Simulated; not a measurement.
# Ba2FeMoO6, PBE +U: a self-consistent calculation at fixed positions

Program: an electronic-structure code (development build), plane waves with its own PAW datasets. The cell is strained, with displaced atoms. It was generated, and needn't be a real material.

## Input

Lengths are in Å, energies in eV and positions fractional. Keys for the starting density, mixing and convergence are left out.

```yaml
crystal:
  lattice:
    - [-0.057329, 3.950218, 3.895184]
    - [3.873555, -0.005662, 3.843517]
    - [3.910849, 3.935844, -0.042955]
  atoms:
    - { symbol: Ba, position: [0.2688, 0.248525, 0.238509] }
    - { symbol: Ba, position: [0.795785, 0.753566, 0.736129] }
    - { symbol: Fe, position: [0.535235, 0.489194, 0.52729] }
    - { symbol: Mo, position: [0.036398, 0.992696, 0.991954] }
    - { symbol: O, position: [0.747178, 0.268984, 0.236401] }
    - { symbol: O, position: [0.265021, 0.793999, 0.220469] }
    - { symbol: O, position: [0.210911, 0.733997, 0.790508] }
    - { symbol: O, position: [0.769972, 0.220454, 0.762371] }
    - { symbol: O, position: [0.263766, 0.213449, 0.755637] }
    - { symbol: O, position: [0.759179, 0.777518, 0.222585] }
kpoints:
  mp_grid: { grid: [4, 4, 4], shift: [0.5, 0.0, 0.5] }
magnetization:
  spin_polarized: true
scf:
  occupations: { method: fermi_dirac }
hamiltonian:
  pseudopotentials: { kind: paw }
  xc: pbe
  hubbard:
    projectors: all-electron-ortho-atomic
    sites:
      - { species: Fe, l: d, u_eff: 6.84 }
      - { species: Mo, l: d, u_eff: 0.85 }
    double_counting: amf
basis:
  ecutwfc: 420
```

## Result

- Free energy: -24750.6826 eV per cell, -2475.0683 eV per atom (its zero depends on the PAW datasets)
- Energy extrapolated to zero smearing: -24750.6825 eV per cell
- Valence electrons: 86
- k-points at the start of the run: 32
- Spin: collinear
- Total spin moment of the cell: about 0.0 μB

Electrons near each atom are the smooth valence density's integral over a sphere (radii in Å: Ba 1.40, Fe 1.40, Mo 1.40, O 0.95). The spheres may overlap, only waves up to 11 Å⁻¹ are summed, and the values aren't ionic charges. The spin moments are the program's own, from other spheres that don't overlap.

| Atom | Electrons | Spin moment, μB |
|---|---|---|
| Ba 1 | 7.51 | 0.00 |
| Ba 2 | 7.53 | 0.00 |
| Fe 3 | 15.99 | 0.01 |
| Mo 4 | 14.43 | 0.00 |
| O 5 | 5.72 | 0.00 |
| O 6 | 5.80 | 0.00 |
| O 7 | 5.85 | 0.01 |
| O 8 | 5.82 | 0.00 |
| O 9 | 5.86 | 0.00 |
| O 10 | 5.78 | -0.01 |

Long-wave Fourier components of the smooth valence density, as its integral over the cell times exp(-iG·r), in electrons:

| h k l | d, Å | Re | Im |
|---|---|---|---|
| 1 0 0 | 4.573 | -0.86 | 0.78 |
| 0 0 1 | 4.551 | 1.25 | 2.71 |
| 0 1 0 | 4.492 | 0.43 | -0.52 |
| 1 1 1 | 4.484 | -4.26 | 3.22 |
| 1 0 1 | 3.946 | 21.1 | -4.28 |
| 0 1 1 | 3.920 | 21.9 | 0.86 |
| 1 1 0 | 3.890 | 21.5 | -1.41 |
| 1 0 -1 | 2.795 | 15.2 | -6.13 |
| 1 -1 0 | 2.788 | 14.4 | -7.68 |
| 1 1 2 | 2.774 | 13.7 | -4.44 |
| 2 1 1 | 2.773 | 12.6 | -6.38 |
| 0 1 -1 | 2.767 | 15.3 | 3.77 |
| 1 2 1 | 2.728 | 14.2 | -5.91 |
| 2 0 1 | 2.385 | -5.12 | 3.86 |

This state isn't known to be the ground state.
